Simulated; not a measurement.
# TeK2Be6, PBE with spin-orbit coupling: a self-consistent calculation at fixed positions

Program: an electronic-structure code (development build), plane waves with its own PAW datasets. The cell is a known structure type with other elements put in, at an estimated volume. It was generated, and needn't be a real material.

## Input

Lengths are in Å, energies in eV and positions fractional. Keys for the starting density, mixing and convergence are left out.

```yaml
crystal:
  lattice:
    - [0.0, 6.022752, 0.0]
    - [6.022752, 0.0, 0.0]
    - [3.011376, 3.011376, -4.258766]
  atoms:
    - { symbol: Te, position: [0.0, 0.0, 0.0] }
    - { symbol: K, position: [0.25, 0.75, 0.5] }
    - { symbol: K, position: [0.75, 0.25, 0.5] }
    - { symbol: Be, position: [0.25, 0.25, 0.5] }
    - { symbol: Be, position: [0.75, 0.75, 0.5] }
    - { symbol: Be, position: [0.251, 0.251, 0.0] }
    - { symbol: Be, position: [0.251, 0.749, 0.0] }
    - { symbol: Be, position: [0.749, 0.749, 0.0] }
    - { symbol: Be, position: [0.749, 0.251, 0.0] }
kpoints:
  mp_grid: { grid: [4, 4, 4], shift: [0.0, 0.0, 0.0] }
magnetization:
  noncollinear: true
  spin_orbit: true
scf:
  occupations: { method: gaussian, width: 0.0548 }
hamiltonian:
  pseudopotentials: { kind: paw_fr }
  xc: pbe
basis:
  ecutwfc: 420
```

## Result

- Free energy: -10599.8158 eV per cell, -1177.7573 eV per atom (its zero depends on the PAW datasets)
- Energy extrapolated to zero smearing: -10599.8078 eV per cell
- Valence electrons: 46
- k-points at the start of the run: 64 (the crystal's symmetry wasn't imposed)
- Spin: spinor wavefunctions, with every site's spin moment under 0.01 μB

Electrons near each atom are the smooth valence density's integral over a sphere (radii in Å: Te 1.40, K 1.40, Be 1.31). The spheres may overlap, only waves up to 11 Å⁻¹ are summed, and the values aren't ionic charges.

| Atom | Electrons |
|---|---|
| Te 1 | 14.89 |
| K 2 | 8.03 |
| K 3 | 8.03 |
| Be 4 | 1.74 |
| Be 5 | 1.74 |
| Be 6 | 1.73 |
| Be 7 | 1.73 |
| Be 8 | 1.73 |
| Be 9 | 1.73 |

Long-wave Fourier components of the smooth valence density, as its integral over the cell times exp(-iG·r), in electrons:

| h k l | d, Å | Re | Im |
|---|---|---|---|
| 0 1 0 | 4.918 | 12.5 | 0.00 |
| 0 1 1 | 4.918 | 12.5 | 0.00 |
| 1 0 0 | 4.918 | 12.5 | 0.00 |
| 1 0 1 | 4.918 | 12.5 | 0.00 |
| 0 0 1 | 4.259 | 0.94 | 0.00 |
| 1 1 1 | 4.259 | 0.95 | 0.00 |
| 1 -1 0 | 4.259 | 0.95 | 0.00 |
| 1 1 0 | 3.011 | 18.5 | 0.00 |
| 1 1 2 | 3.011 | 18.5 | 0.00 |
| 1 -1 1 | 3.011 | 18.5 | 0.00 |
| 1 -1 -1 | 3.011 | 18.5 | 0.00 |
| 0 2 1 | 3.011 | 18.5 | 0.00 |
| 2 0 1 | 3.011 | 18.5 | 0.00 |
| 0 1 2 | 2.568 | 8.10 | 0.00 |

This state isn't known to be the ground state.
